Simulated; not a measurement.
# O4Li2Er2, r2SCAN +U: a self-consistent calculation at fixed positions

Program: an electronic-structure code (development build), plane waves with its own PAW datasets. The cell is a known structure type with other elements put in, at an estimated volume. It was generated, and needn't be a real material.

## Input

Lengths are in Å, energies in eV and positions fractional. Keys for the starting density, mixing and convergence are left out.

```yaml
crystal:
  lattice:
    - [2.87683196, 1.46140923, 0.0]
    - [-2.87683196, 4.38422969, 0.0]
    - [-0.58226487, 1.46141023, -5.43198916]
  atoms:
    - { symbol: O, position: [0.0195, 0.2585, 0.205] }
    - { symbol: O, position: [0.5195, 0.7585, 0.205] }
    - { symbol: O, position: [0.4805, 0.2415, 0.795] }
    - { symbol: O, position: [0.9805, 0.7415, 0.795] }
    - { symbol: Li, position: [0.0, 0.5, 0.5] }
    - { symbol: Li, position: [0.5, 0.0, 0.5] }
    - { symbol: Er, position: [0.0, 0.0, 0.0], spin: 3.0 }
    - { symbol: Er, position: [0.5, 0.5, 0.0], spin: -3.0 }
kpoints:
  mp_grid: { grid: [6, 4, 4], shift: [0.0, 0.5, 0.5] }
magnetization:
  spin_polarized: true
scf:
  occupations: { method: fermi_dirac }
hamiltonian:
  pseudopotentials: { kind: paw }
  xc: r2scan
  hubbard:
    projectors: all-electron-ortho-atomic
    sites: [{ species: Er, l: f, u_eff: 4.97 }]
basis:
  ecutwfc: 500
```

## Result

- Free energy: -26893.4630 eV per cell, -3361.6829 eV per atom (its zero depends on the PAW datasets)
- Energy extrapolated to zero smearing: -26893.4630 eV per cell
- Valence electrons: 74
- k-points at the start of the run: 48
- Spin: collinear
- Total spin moment of the cell: about 0.0 μB

Electrons near each atom are the smooth valence density's integral over a sphere (radii in Å: O 0.95, Li 1.40, Er 1.40). The spheres may overlap, only waves up to 11 Å⁻¹ are summed, and the values aren't ionic charges. The spin moments are the program's own, from other spheres that don't overlap.

| Atom | Electrons | Spin moment, μB |
|---|---|---|
| O 1 | 5.87 | 0.00 |
| O 2 | 5.87 | 0.00 |
| O 3 | 5.87 | 0.00 |
| O 4 | 5.87 | 0.00 |
| Li 5 | 2.60 | 0.00 |
| Li 6 | 2.60 | 0.00 |
| Er 7 | 20.90 | 2.92 |
| Er 8 | 20.90 | -2.92 |

Long-wave Fourier components of the smooth valence density, as its integral over the cell times exp(-iG·r), in electrons:

| h k l | d, Å | Re | Im |
|---|---|---|---|
| 0 0 1 | 5.432 | 39.1 | 0.00 |
| 1 -1 0 | 2.860 | 25.7 | 0.00 |
| 0 0 2 | 2.716 | 16.0 | 0.00 |
| 1 -1 -1 | 2.650 | 14.1 | 0.00 |
| 0 2 1 | 2.559 | 19.5 | 0.00 |
| 1 1 0 | 2.559 | 19.5 | 0.00 |
| 0 2 0 | 2.504 | 12.8 | 0.00 |
| 1 1 1 | 2.504 | 12.8 | 0.00 |
| 1 -1 1 | 2.427 | 43.4 | 0.00 |
| 0 2 2 | 2.164 | 37.5 | 0.00 |
| 1 1 -1 | 2.164 | 37.5 | 0.00 |
| 1 -1 -2 | 2.084 | 10.4 | 0.00 |
| 0 2 -1 | 2.067 | 13.1 | 0.00 |
| 1 1 2 | 2.067 | 13.1 | 0.00 |

This state isn't known to be the ground state. An open f shell has many self-consistent states, and a run often ends in a higher one.
